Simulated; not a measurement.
# Si2H2Br, HSE06: a self-consistent calculation at fixed positions

Program: an electronic-structure code (development build), plane waves with its own PAW datasets. The cell is a crystal's, with a point defect. It was generated, and needn't be a real material.

## Input

Lengths are in Å, energies in eV and positions fractional. Keys for the starting density, mixing and convergence are left out.

```yaml
crystal:
  lattice:
    - [3.812439, -0.006186, -0.031103]
    - [-0.006186, 3.755522, 1.1e-05]
    - [-0.053301, 1.8e-05, 6.525195]
  atoms:
    - { symbol: Si, position: [0.971188, 0.473457, 0.135388] }
    - { symbol: Si, position: [0.467356, 0.983075, 0.826298] }
    - { symbol: H, position: [0.963849, 0.981377, 0.986372] }
    - { symbol: H, position: [0.478627, 0.499564, 0.003573] }
    - { symbol: Br, position: [0.524583, 0.978324, 0.305999] }
kpoints:
  mp_grid: { grid: [3, 3, 2], shift: [0, 0, 0] }
magnetization:
  spin_polarized: false
scf:
  occupations: { method: fermi_dirac }
hamiltonian:
  pseudopotentials: { kind: paw }
  xc: hse06
basis:
  ecutwfc: 420
```

## Result

The hybrid ran on the mesh above. Its free energy and density were then corrected to a 5×5×3 mesh, by adding the change that a PBE run showed between the two meshes.

- Free energy: -4084.8892 eV per cell, -816.9778 eV per atom (its zero depends on the PAW datasets)
- Valence electrons: 17
- k-points at the start of the run: 10
- Spin: not polarised

Electrons near each atom are the smooth valence density's integral over a sphere (radii in Å: Si 1.40, H 0.66, Br 1.40). The spheres may overlap, only waves up to 11 Å⁻¹ are summed, and the values aren't ionic charges.

| Atom | Electrons |
|---|---|
| Si 1 | 2.78 |
| Si 2 | 2.63 |
| H 3 | 0.59 |
| H 4 | 0.59 |
| Br 5 | 6.08 |

Long-wave Fourier components of the smooth valence density, as its integral over the cell times exp(-iG·r), in electrons:

| h k l | d, Å | Re | Im |
|---|---|---|---|
| 0 0 1 | 6.524 | 3.10 | -5.01 |
| 1 0 0 | 3.812 | -4.00 | 0.64 |
| 0 1 0 | 3.756 | 3.94 | 0.53 |
| 1 0 -1 | 3.315 | 0.54 | -1.31 |
| 1 0 1 | 3.268 | 2.19 | 1.13 |
| 0 0 2 | 3.262 | -1.84 | 2.02 |
| 0 1 -1 | 3.255 | -1.53 | 0.92 |
| 0 1 1 | 3.255 | -1.21 | -1.21 |
| 1 -1 0 | 2.680 | -2.22 | 0.73 |
| 1 1 0 | 2.671 | -2.25 | -0.06 |
| 1 0 -2 | 2.499 | 1.66 | 1.73 |
| 1 -1 -1 | 2.489 | 0.69 | -1.70 |
| 1 1 -1 | 2.482 | 1.22 | -1.61 |
| 1 -1 1 | 2.469 | 1.74 | 1.54 |

This state isn't known to be the ground state.
